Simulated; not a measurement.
# Cs2Er2S4, PBE +U: a self-consistent calculation at fixed positions

Program: an electronic-structure code (development build), plane waves with its own PAW datasets. The cell is a known structure type with other elements put in, at an estimated volume. It was generated, and needn't be a real material.

## Input

Lengths are in Å, energies in eV and positions fractional. Keys for the starting density, mixing and convergence are left out.

```yaml
crystal:
  lattice:
    - [2.02409671, 3.50583675, 0.0]
    - [-2.02409671, 3.50583675, 0.0]
    - [0.0, 0.0, 15.75463999]
  atoms:
    - { symbol: Cs, position: [0.33333, 0.33334, 0.25], spin: 0.0 }
    - { symbol: Cs, position: [0.66666, 0.66667, 0.75], spin: 0.0 }
    - { symbol: Er, position: [0.0, 0.0, 0.0], spin: 3.0 }
    - { symbol: Er, position: [0.0, 0.0, 0.5], spin: -3.0 }
    - { symbol: S, position: [0.33333, 0.33334, 0.5996], spin: 0.0 }
    - { symbol: S, position: [0.66666, 0.66667, 0.0996], spin: 0.0 }
    - { symbol: S, position: [0.33333, 0.33334, 0.9004], spin: 0.0 }
    - { symbol: S, position: [0.66667, 0.66667, 0.4004], spin: 0.0 }
kpoints:
  mp_grid: { grid: [5, 5, 2], shift: [0.0, 0.0, 0.5] }
magnetization:
  spin_polarized: true
scf:
  occupations: { method: fermi_dirac, width: 0.0775 }
hamiltonian:
  pseudopotentials: { kind: paw }
  xc: pbe
  hubbard:
    projectors: atomic
    sites: [{ species: Er, l: f, u: 3.09, j: 0.83 }]
    double_counting: amf
basis:
  ecutwfc: 420
```

## Result

- Free energy: -39143.3142 eV per cell, -4892.9143 eV per atom (its zero depends on the PAW datasets)
- Energy extrapolated to zero smearing: -39143.3137 eV per cell
- Valence electrons: 86
- k-points at the start of the run: 25 (the crystal's symmetry wasn't imposed)
- Spin: collinear
- Total spin moment of the cell: about 0.0 μB

Electrons near each atom are the smooth valence density's integral over a sphere (radii in Å: Cs 1.40, Er 1.40, S 1.32). The spheres may overlap, only waves up to 11 Å⁻¹ are summed, and the values aren't ionic charges. The spin moments are the program's own, from other spheres that don't overlap.

| Atom | Electrons | Spin moment, μB |
|---|---|---|
| Cs 1 | 6.73 | 0.00 |
| Cs 2 | 6.73 | 0.00 |
| Er 3 | 19.69 | 2.97 |
| Er 4 | 19.69 | -2.97 |
| S 5 | 5.36 | 0.00 |
| S 6 | 5.36 | 0.00 |
| S 7 | 5.36 | 0.00 |
| S 8 | 5.36 | 0.00 |

Long-wave Fourier components of the smooth valence density, as the integral over the cell of the density times exp(-iG·r), in electrons:

| h k l | d, Å | Re | Im |
|---|---|---|---|
| 0 0 2 | 7.877 | 32.4 | 0.00 |
| 0 0 4 | 3.939 | 29.8 | 0.00 |
| 0 1 0 | 3.506 | 20.5 | 0.00 |
| 1 0 0 | 3.506 | 20.5 | 0.00 |
| 1 1 0 | 3.506 | 20.5 | 0.00 |
| 0 1 1 | 3.422 | 0.10 | 0.00 |
| 0 1 -1 | 3.422 | -0.10 | 0.00 |
| 1 0 1 | 3.422 | 0.10 | 0.00 |
| 1 0 -1 | 3.422 | -0.10 | 0.00 |
| 1 1 1 | 3.422 | -0.10 | 0.00 |
| 1 1 -1 | 3.422 | 0.10 | 0.00 |
| 0 1 2 | 3.203 | 31.4 | 0.00 |
| 0 1 -2 | 3.203 | 31.4 | 0.00 |
| 1 0 2 | 3.203 | 31.4 | 0.00 |

This state isn't known to be the ground state. An open f shell has many self-consistent states, and a run often ends in a higher one.
